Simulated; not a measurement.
# LuNi5, r2SCANh: a self-consistent calculation at fixed positions

Program: an electronic-structure code (development build), plane waves with its own PAW datasets. The cell is strained, with displaced atoms. It was generated, and needn't be a real material.

## Input

Lengths are in Å, energies in eV and positions fractional. Keys for the starting density, mixing and convergence are left out.

```yaml
crystal:
  lattice:
    - [4.755312, 0.01385, 0.024453]
    - [-2.365662, 4.304214, -0.054379]
    - [0.020078, -0.039963, 3.954659]
  atoms:
    - { symbol: Lu, position: [0.976415, 0.957919, 0.024735] }
    - { symbol: Ni, position: [0.479096, 0.013295, 0.499042] }
    - { symbol: Ni, position: [0.508782, 0.518807, 0.434303] }
    - { symbol: Ni, position: [0.97901, 0.456328, 0.424624] }
    - { symbol: Ni, position: [0.281108, 0.591558, 0.015784] }
    - { symbol: Ni, position: [0.6244, 0.33237, 0.070156] }
kpoints:
  mp_grid: { grid: [3, 3, 3], shift: [0, 0, 0] }
magnetization:
  spin_polarized: false
scf:
  occupations: { method: fermi_dirac }
hamiltonian:
  pseudopotentials: { kind: paw }
  xc: r2scanh
basis:
  ecutwfc: 500
```

## Result

The hybrid ran on the mesh above. Its free energy and density were then corrected to a 4×4×5 mesh, by adding the change that an r2SCAN run showed between the two meshes.

- Free energy: -43960.1605 eV per cell, -7326.6934 eV per atom (its zero depends on the PAW datasets)
- Valence electrons: 115
- k-points at the start of the run: 14
- Spin: not polarised

Electrons near each atom are the smooth valence density's integral over a sphere (radii in Å: Lu 1.40, Ni 1.38). The spheres may overlap, only waves up to 11 Å⁻¹ are summed, and the values aren't ionic charges.

| Atom | Electrons |
|---|---|
| Lu 1 | 22.87 |
| Ni 2 | 17.84 |
| Ni 3 | 18.59 |
| Ni 4 | 18.34 |
| Ni 5 | 18.23 |
| Ni 6 | 18.72 |

Long-wave Fourier components of the smooth valence density, as its integral over the cell times exp(-iG·r), in electrons:

| h k l | d, Å | Re | Im |
|---|---|---|---|
| 0 1 0 | 4.310 | -16.2 | -3.44 |
| 1 0 0 | 4.174 | -9.60 | -0.47 |
| 1 -1 0 | 4.153 | -4.86 | -3.01 |
| 0 0 1 | 3.954 | 5.64 | -24.3 |
| 0 1 -1 | 2.943 | 13.9 | -8.70 |
| 1 -1 1 | 2.891 | 17.6 | -0.66 |
| 0 1 1 | 2.885 | 4.49 | 16.6 |
| 1 0 -1 | 2.871 | 14.7 | -3.74 |
| 1 0 1 | 2.870 | 23.1 | -1.47 |
| 1 -1 -1 | 2.837 | 24.2 | -0.99 |
| 1 1 0 | 2.466 | 22.5 | 10.5 |
| 1 -2 0 | 2.453 | 23.1 | -20.3 |
| 2 -1 0 | 2.377 | 24.0 | 12.7 |
| 0 2 0 | 2.155 | 41.7 | 7.54 |

This state isn't known to be the ground state.
